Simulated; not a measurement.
# Co2Mn4O8, PBE +U: a self-consistent calculation at fixed positions

Program: an electronic-structure code (development build), plane waves with its own PAW datasets. The cell is a known structure type with other elements put in, at an estimated volume. It was generated, and needn't be a real material.

## Input

Lengths are in Å, energies in eV and positions fractional. Keys for the starting density, mixing and convergence are left out.

```yaml
crystal:
  lattice:
    - [0.0, 4.13441639, 4.13441639]
    - [4.13441639, 0.0, 4.13441639]
    - [4.13441639, 4.13441639, 0.0]
  atoms:
    - { symbol: Co, position: [0.0, 0.0, 0.0] }
    - { symbol: Co, position: [0.25, 0.25, 0.25] }
    - { symbol: Mn, position: [0.625, 0.625, 0.625] }
    - { symbol: Mn, position: [0.125, 0.625, 0.625] }
    - { symbol: Mn, position: [0.625, 0.625, 0.125] }
    - { symbol: Mn, position: [0.625, 0.125, 0.625] }
    - { symbol: O, position: [0.389, 0.389, 0.389] }
    - { symbol: O, position: [0.417, 0.861, 0.861] }
    - { symbol: O, position: [0.389, 0.389, 0.833] }
    - { symbol: O, position: [0.861, 0.417, 0.861] }
    - { symbol: O, position: [0.833, 0.389, 0.389] }
    - { symbol: O, position: [0.861, 0.861, 0.861] }
    - { symbol: O, position: [0.389, 0.833, 0.389] }
    - { symbol: O, position: [0.861, 0.861, 0.417] }
kpoints:
  mp_grid: { grid: [4, 4, 4], shift: [0.0, 0.0, 0.0] }
magnetization:
  spin_polarized: true
scf:
  occupations: { method: fermi_dirac }
hamiltonian:
  pseudopotentials: { kind: paw }
  xc: pbe
  hubbard:
    projectors: atomic
    sites:
      - { species: Co, l: d, u_eff: 1.17 }
      - { species: Mn, l: d, u_eff: 4.08 }
basis:
  ecutwfc: 420
```

## Result

- Free energy: -30376.3401 eV per cell, -2169.7386 eV per atom (its zero depends on the PAW datasets)
- Energy extrapolated to zero smearing: -30376.2626 eV per cell
- Valence electrons: 142
- k-points at the start of the run: 8
- Spin: collinear
- Total spin moment of the cell: about 10.0 μB

Electrons near each atom are the smooth valence density's integral over a sphere (radii in Å: Co 1.39, Mn 1.40, O 0.95). The spheres may overlap, only waves up to 11 Å⁻¹ are summed, and the values aren't ionic charges. The spin moments are the program's own, from other spheres that don't overlap.

| Atom | Electrons | Spin moment, μB |
|---|---|---|
| Co 1 | 16.63 | -2.32 |
| Co 2 | 16.63 | -2.32 |
| Mn 3 | 15.39 | 3.44 |
| Mn 4 | 15.39 | 3.44 |
| Mn 5 | 15.39 | 3.44 |
| Mn 6 | 15.39 | 3.44 |
| O 7 | 5.77 | -0.12 |
| O 8 | 5.77 | -0.12 |
| O 9 | 5.77 | -0.12 |
| O 10 | 5.77 | -0.12 |
| O 11 | 5.77 | -0.12 |
| O 12 | 5.77 | -0.12 |
| O 13 | 5.77 | -0.12 |
| O 14 | 5.77 | -0.12 |

Long-wave Fourier components of the smooth valence density, as its integral over the cell times exp(-iG·r), in electrons:

| h k l | d, Å | Re | Im |
|---|---|---|---|
| 0 0 1 | 4.774 | -7.02 | 7.02 |
| 0 1 0 | 4.774 | -7.02 | 7.02 |
| 1 0 0 | 4.774 | -7.02 | 7.02 |
| 1 1 1 | 4.774 | -7.02 | -7.02 |
| 0 1 -1 | 2.924 | 25.7 | 0.00 |
| 1 0 -1 | 2.924 | 25.7 | 0.00 |
| 1 1 2 | 2.924 | 25.7 | 0.00 |
| 1 -1 0 | 2.924 | 25.7 | 0.00 |
| 1 2 1 | 2.924 | 25.7 | 0.00 |
| 2 1 1 | 2.924 | 25.7 | 0.00 |
| 0 1 2 | 2.493 | 23.1 | 23.1 |
| 0 2 1 | 2.493 | 23.1 | 23.1 |
| 1 0 2 | 2.493 | 23.1 | 23.1 |
| 1 1 -1 | 2.493 | 23.1 | -23.1 |

This state isn't known to be the ground state.
